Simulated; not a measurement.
# Al2H6, PBE: a self-consistent calculation at fixed positions

Program: an electronic-structure code (development build), plane waves with its own PAW datasets. The cell is strained, with displaced atoms. It was generated, and needn't be a real material.

## Input

Lengths are in Å, energies in eV and positions fractional. Keys for the starting density, mixing and convergence are left out.

```yaml
crystal:
  lattice:
    - [2.282715, 3.949561, -0.014758]
    - [-2.257392, 3.934941, -0.000256]
    - [-0.021265, -2.635832, 4.006027]
  atoms:
    - { symbol: Al, position: [0.99941, 0.001218, 0.999605] }
    - { symbol: Al, position: [0.496092, 0.493785, 0.496873] }
    - { symbol: H, position: [0.862142, 0.629529, 0.738742] }
    - { symbol: H, position: [0.257374, 0.878726, 0.751147] }
    - { symbol: H, position: [0.613552, 0.245107, 0.743717] }
    - { symbol: H, position: [0.124955, 0.370968, 0.247408] }
    - { symbol: H, position: [0.737172, 0.134611, 0.25364] }
    - { symbol: H, position: [0.366973, 0.75218, 0.243576] }
kpoints:
  mp_grid: { grid: [5, 5, 5], shift: [0.5, 0.0, 0.5] }
magnetization:
  spin_polarized: false
scf:
  occupations: { method: cold, width: 0.2335 }
  lower_state_search: "off"
hamiltonian:
  pseudopotentials: { kind: paw }
  xc: pbe
basis:
  ecutwfc: 420
```

## Result

- Free energy: -1170.2054 eV per cell, -146.2757 eV per atom (its zero depends on the PAW datasets)
- Energy extrapolated to zero smearing: -1170.2054 eV per cell
- Valence electrons: 12
- k-points at the start of the run: 63
- Spin: not polarised

Electrons near each atom are the smooth valence density's integral over a sphere (radii in Å: Al 1.40, H 0.66). The spheres may overlap, only waves up to 11 Å⁻¹ are summed, and the values aren't ionic charges.

| Atom | Electrons |
|---|---|
| Al 1 | 2.31 |
| Al 2 | 2.39 |
| H 3 | 0.73 |
| H 4 | 0.72 |
| H 5 | 0.72 |
| H 6 | 0.73 |
| H 7 | 0.73 |
| H 8 | 0.73 |

Long-wave Fourier components of the smooth valence density, as its integral over the cell times exp(-iG·r), in electrons:

| h k l | d, Å | Re | Im |
|---|---|---|---|
| 0 0 1 | 4.001 | -0.07 | -0.02 |
| 1 0 0 | 3.740 | -0.17 | -0.05 |
| 0 1 0 | 3.733 | 0.04 | -0.09 |
| 1 0 -1 | 3.308 | 1.96 | -0.04 |
| 1 1 0 | 3.289 | 1.83 | 0.02 |
| 0 1 -1 | 3.279 | 1.98 | -0.01 |
| 1 1 -2 | 2.392 | -0.36 | -0.05 |
| 0 1 1 | 2.388 | -0.51 | 0.08 |
| 1 0 1 | 2.380 | -0.53 | -0.18 |
| 2 1 -1 | 2.281 | -1.61 | -0.06 |
| 1 -1 0 | 2.270 | -1.66 | -0.11 |
| 1 2 -1 | 2.268 | -1.67 | -0.01 |
| 1 0 -2 | 2.058 | 0.11 | 0.02 |
| 1 1 1 | 2.047 | 0.04 | -0.10 |

This state isn't known to be the ground state.
